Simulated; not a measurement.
# Rh6EuGe4, r2SCAN: a self-consistent calculation at fixed positions

Program: an electronic-structure code (development build), plane waves with its own PAW datasets. The cell is a known structure type with other elements put in, at an estimated volume. It was generated, and needn't be a real material.

## Input

Lengths are in Å, energies in eV and positions fractional. Keys for the starting density, mixing and convergence are left out.

```yaml
crystal:
  lattice:
    - [7.158714, 0.0, 0.0]
    - [-3.579357, 6.199629, 0.0]
    - [0.0, 0.0, 3.73295]
  atoms:
    - { symbol: Rh, position: [0.535, 0.465, 0.0] }
    - { symbol: Rh, position: [0.93, 0.465, 0.0] }
    - { symbol: Rh, position: [0.535, 0.07, 0.0] }
    - { symbol: Eu, position: [0.0, 0.0, 0.0] }
    - { symbol: Ge, position: [0.812, 0.188, 0.5] }
    - { symbol: Ge, position: [0.376, 0.188, 0.5] }
    - { symbol: Ge, position: [0.812, 0.624, 0.5] }
    - { symbol: Ge, position: [0.3333, 0.6667, 0.0] }
    - { symbol: Rh, position: [0.2002, 0.7998, 0.5] }
    - { symbol: Rh, position: [0.5996, 0.7998, 0.5] }
    - { symbol: Rh, position: [0.2002, 0.4004, 0.5] }
kpoints:
  mp_grid: { grid: [3, 3, 5], shift: [0.0, 0.0, 0.5] }
magnetization:
  spin_polarized: false
scf:
  occupations: { method: fermi_dirac }
  lower_state_search: standard
hamiltonian:
  pseudopotentials: { kind: paw }
  xc: r2scan
basis:
  ecutwfc: 500
```

## Result

- Free energy: -64484.1822 eV per cell, -5862.1984 eV per atom (its zero depends on the PAW datasets)
- Energy extrapolated to zero smearing: -64484.0807 eV per cell
- Valence electrons: 175
- k-points at the start of the run: 23 (the crystal's symmetry wasn't imposed)
- Spin: not polarised

Electrons near each atom are the smooth valence density's integral over a sphere (radii in Å: Rh 1.40, Eu 1.40, Ge 1.40). The spheres may overlap, only waves up to 11 Å⁻¹ are summed, and the values aren't ionic charges.

| Atom | Electrons |
|---|---|
| Rh 1 | 16.52 |
| Rh 2 | 16.52 |
| Rh 3 | 16.52 |
| Eu 4 | 14.78 |
| Ge 5 | 13.44 |
| Ge 6 | 13.44 |
| Ge 7 | 13.44 |
| Ge 8 | 13.66 |
| Rh 9 | 16.59 |
| Rh 10 | 16.59 |
| Rh 11 | 16.59 |

Long-wave Fourier components of the smooth valence density, as its integral over the cell times exp(-iG·r), in electrons:

| h k l | d, Å | Re | Im |
|---|---|---|---|
| 0 1 0 | 6.200 | -10.0 | 3.33 |
| 1 0 0 | 6.200 | -10.0 | -3.33 |
| 1 -1 0 | 6.200 | -10.1 | 3.32 |
| 0 0 1 | 3.733 | -10.3 | 0.00 |
| 1 1 0 | 3.579 | -1.90 | 0.00 |
| 1 -2 0 | 3.579 | -1.90 | 0.01 |
| 2 -1 0 | 3.579 | -1.90 | 0.01 |
| 0 1 1 | 3.198 | -5.11 | -4.45 |
| 0 1 -1 | 3.198 | -5.11 | -4.44 |
| 1 0 1 | 3.198 | -5.11 | 4.45 |
| 1 0 -1 | 3.198 | -5.11 | 4.44 |
| 1 -1 1 | 3.198 | -5.12 | -4.45 |
| 1 -1 -1 | 3.198 | -5.12 | -4.45 |
| 0 2 0 | 3.100 | 3.55 | -7.83 |

This state isn't known to be the ground state.
